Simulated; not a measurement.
# IrNd2In8, PBE: a self-consistent calculation at fixed positions

Program: an electronic-structure code (development build), plane waves with its own PAW datasets. The cell is a crystal's, with a point defect. It was generated, and needn't be a real material.

## Input

Lengths are in Å, energies in eV and positions fractional. Keys for the starting density, mixing and convergence are left out.

```yaml
crystal:
  lattice:
    - [4.704505, -0.006419, 0.016121]
    - [-0.006419, 4.714287, -0.006722]
    - [0.042305, -0.017641, 12.311157]
  atoms:
    - { symbol: Ir, position: [0.984555, 0.977497, 0.009495] }
    - { symbol: Nd, position: [0.98082, 0.979737, 0.311585] }
    - { symbol: Nd, position: [0.010256, 0.969947, 0.70189] }
    - { symbol: In, position: [0.497472, 0.997892, 0.480509] }
    - { symbol: In, position: [0.01154, 0.522449, 0.498981] }
    - { symbol: In, position: [0.467914, 0.006112, 0.106067] }
    - { symbol: In, position: [0.955888, 0.429207, 0.1212] }
    - { symbol: In, position: [0.512984, 0.995777, 0.886797] }
    - { symbol: In, position: [0.009514, 0.475331, 0.87965] }
    - { symbol: In, position: [0.493728, 0.505755, 0.28602] }
    - { symbol: In, position: [0.53147, 0.527481, 0.682089] }
kpoints:
  mp_grid: { grid: [4, 4, 2], shift: [0.0, 0.0, 0.5] }
magnetization:
  spin_polarized: false
scf:
  occupations: { method: fermi_dirac }
  lower_state_search: "off"
hamiltonian:
  pseudopotentials: { kind: paw }
  xc: pbe
basis:
  ecutwfc: 420
```

## Result

- Free energy: -71380.3667 eV per cell, -6489.1242 eV per atom (its zero depends on the PAW datasets)
- Energy extrapolated to zero smearing: -71379.7588 eV per cell
- Valence electrons: 149
- k-points at the start of the run: 16
- Spin: not polarised

Electrons near each atom are the smooth valence density's integral over a sphere (radii in Å: Ir 1.40, Nd 1.40, In 1.40). The spheres may overlap, only waves up to 11 Å⁻¹ are summed, and the values aren't ionic charges.

| Atom | Electrons |
|---|---|
| Ir 1 | 16.07 |
| Nd 2 | 11.58 |
| Nd 3 | 11.55 |
| In 4 | 11.45 |
| In 5 | 11.44 |
| In 6 | 11.65 |
| In 7 | 11.62 |
| In 8 | 11.56 |
| In 9 | 11.50 |
| In 10 | 11.48 |
| In 11 | 11.45 |

Long-wave Fourier components of the smooth valence density, as its integral over the cell times exp(-iG·r), in electrons:

| h k l | d, Å | Re | Im |
|---|---|---|---|
| 0 0 1 | 12.311 | 12.0 | -2.63 |
| 0 0 2 | 6.155 | 7.36 | -0.76 |
| 0 1 0 | 4.714 | 14.2 | 2.73 |
| 1 0 0 | 4.704 | 13.1 | 3.55 |
| 0 1 -1 | 4.407 | 18.6 | -4.47 |
| 1 0 1 | 4.405 | 12.0 | 2.97 |
| 0 1 1 | 4.398 | 10.7 | -6.84 |
| 1 0 -1 | 4.385 | 11.8 | 0.53 |
| 0 0 3 | 4.104 | 3.32 | -3.73 |
| 1 0 2 | 3.750 | 12.0 | -0.68 |
| 0 1 -2 | 3.748 | 17.2 | -4.52 |
| 0 1 2 | 3.738 | 13.8 | 3.31 |
| 1 0 -2 | 3.725 | 9.67 | -1.25 |
| 1 -1 0 | 3.334 | -7.03 | -0.47 |

This state isn't known to be the ground state.
